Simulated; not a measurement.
# Mg4Tl4, PBE: a self-consistent calculation at fixed positions

Program: an electronic-structure code (development build), plane waves with its own PAW datasets. The cell is strained, with displaced atoms. It was generated, and needn't be a real material.

## Input

Lengths are in Å, energies in eV and positions fractional. Keys for the starting density, mixing and convergence are left out.

```yaml
crystal:
  lattice:
    - [3.633578, 3.634063, -3.633115]
    - [-3.644608, 3.643128, 3.63115]
    - [3.640778, -0.006498, 3.633817]
  atoms:
    - { symbol: Mg, position: [0.994174, 0.993122, 0.986401] }
    - { symbol: Mg, position: [0.502834, 0.509831, 0.980785] }
    - { symbol: Mg, position: [0.752308, 0.247515, 0.506939] }
    - { symbol: Mg, position: [0.249061, 0.757309, 0.514425] }
    - { symbol: Tl, position: [0.252056, 0.243412, 0.500071] }
    - { symbol: Tl, position: [0.744572, 0.746646, 0.503614] }
    - { symbol: Tl, position: [0.495088, 0.996488, 0.995257] }
    - { symbol: Tl, position: [0.00467, 0.497112, 0.002754] }
kpoints:
  mp_grid: { grid: [3, 3, 4], shift: [0.0, 0.5, 0.0] }
magnetization:
  spin_polarized: false
scf:
  occupations: { method: fermi_dirac }
  lower_state_search: "off"
hamiltonian:
  pseudopotentials: { kind: paw }
  xc: pbe
basis:
  ecutwfc: 420
```

## Result

- Free energy: -53472.0405 eV per cell, -6684.0051 eV per atom (its zero depends on the PAW datasets)
- Energy extrapolated to zero smearing: -53471.9783 eV per cell
- Valence electrons: 92
- k-points at the start of the run: 19
- Spin: not polarised

Electrons near each atom are the smooth valence density's integral over a sphere (radii in Å: Mg 1.40, Tl 1.40). The spheres may overlap, only waves up to 11 Å⁻¹ are summed, and the values aren't ionic charges.

| Atom | Electrons |
|---|---|
| Mg 1 | 8.80 |
| Mg 2 | 8.80 |
| Mg 3 | 8.79 |
| Mg 4 | 8.81 |
| Tl 5 | 11.37 |
| Tl 6 | 11.38 |
| Tl 7 | 11.38 |
| Tl 8 | 11.37 |

Long-wave Fourier components of the smooth valence density, as its integral over the cell times exp(-iG·r), in electrons:

| h k l | d, Å | Re | Im |
|---|---|---|---|
| 0 1 0 | 5.945 | 0.78 | 0.98 |
| 1 0 0 | 5.935 | -0.33 | -0.18 |
| 0 0 1 | 5.144 | -0.05 | 3.30 |
| 1 -1 0 | 5.141 | 0.00 | 0.11 |
| 0 1 -1 | 3.896 | 0.03 | 0.71 |
| 1 0 -1 | 3.889 | 0.14 | 0.57 |
| 1 0 1 | 3.885 | 0.42 | -0.80 |
| 0 1 1 | 3.884 | -1.29 | 1.05 |
| 1 -1 1 | 3.640 | -2.78 | 1.76 |
| 1 1 0 | 3.639 | -2.72 | -1.34 |
| 1 -1 -1 | 3.633 | -2.75 | 0.48 |
| 1 -2 0 | 3.103 | -0.39 | -1.55 |
| 2 -1 0 | 3.099 | -1.53 | 0.86 |
| 1 1 -1 | 2.974 | -0.15 | -1.60 |

This state isn't known to be the ground state.
